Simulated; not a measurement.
# P2Ir3Pd, PBE +U: a self-consistent calculation at fixed positions

Program: an electronic-structure code (development build), plane waves with its own PAW datasets. The cell is a crystal's, with a point defect. It was generated, and needn't be a real material.

## Input

Lengths are in Å, energies in eV and positions fractional. Keys for the starting density, mixing and convergence are left out.

```yaml
crystal:
  lattice:
    - [-2.823337, 0.008423, 2.819063]
    - [2.8026, 0.027411, 2.798325]
    - [0.018988, 5.646068, 0.035834]
  atoms:
    - { symbol: P, position: [0.940514, 0.035977, 0.042017] }
    - { symbol: P, position: [0.500809, 0.564918, 0.485823] }
    - { symbol: Ir, position: [0.968309, 0.466312, 0.301641] }
    - { symbol: Pd, position: [0.469825, 0.015402, 0.681277] }
    - { symbol: Ir, position: [0.976583, 0.487303, 0.740862] }
    - { symbol: Ir, position: [0.474932, 0.980319, 0.24929] }
kpoints:
  mp_grid: { grid: [5, 5, 3], shift: [0.0, 0.0, 0.5] }
magnetization:
  spin_polarized: true
scf:
  occupations: { method: fermi_dirac }
hamiltonian:
  pseudopotentials: { kind: paw }
  xc: pbe
  hubbard:
    projectors: all-electron-ortho-atomic
    sites: [{ species: Pd, l: d, u_eff: 1.83 }]
total_charge: -2
basis:
  ecutwfc: 420
```

## Result

- Free energy: -44249.7628 eV per cell, -7374.9605 eV per atom (its zero depends on the PAW datasets)
- Energy extrapolated to zero smearing: -44249.7034 eV per cell
- Valence electrons: 81
- k-points at the start of the run: 38
- Spin: collinear, with every site's spin moment under 0.01 μB

Electrons near each atom are the smooth valence density's integral over a sphere (radii in Å: P 1.39, Ir 1.40, Pd 1.40). The spheres may overlap, only waves up to 11 Å⁻¹ are summed, and the values aren't ionic charges.

| Atom | Electrons |
|---|---|
| P 1 | 5.60 |
| P 2 | 6.67 |
| Ir 3 | 16.82 |
| Pd 4 | 18.08 |
| Ir 5 | 16.45 |
| Ir 6 | 16.90 |

Eigenvalues of the Hubbard occupation matrices (spin up; spin down):

- Pd 4 4d: 0.91 0.93 0.94 0.96 0.98; 0.91 0.93 0.94 0.96 0.98

Long-wave Fourier components of the smooth valence density, as its integral over the cell times exp(-iG·r), in electrons:

| h k l | d, Å | Re | Im |
|---|---|---|---|
| 0 0 1 | 5.646 | -12.1 | -0.65 |
| 1 0 0 | 3.990 | -1.66 | 0.78 |
| 0 1 0 | 3.960 | 1.82 | -2.91 |
| 1 0 1 | 3.265 | 6.09 | 0.86 |
| 0 1 1 | 3.263 | 3.77 | -0.55 |
| 1 0 -1 | 3.252 | 3.88 | 0.96 |
| 0 1 -1 | 3.221 | 1.51 | 0.60 |
| 0 0 2 | 2.823 | -30.6 | -4.48 |
| 1 -1 0 | 2.813 | -36.1 | -2.39 |
| 1 1 0 | 2.808 | -34.8 | -9.99 |
| 1 1 1 | 2.527 | 4.38 | -0.17 |
| 1 -1 -1 | 2.525 | 3.79 | 2.52 |
| 1 -1 1 | 2.511 | 10.1 | 0.15 |
| 1 1 -1 | 2.502 | 9.72 | 4.46 |

This state isn't known to be the ground state.
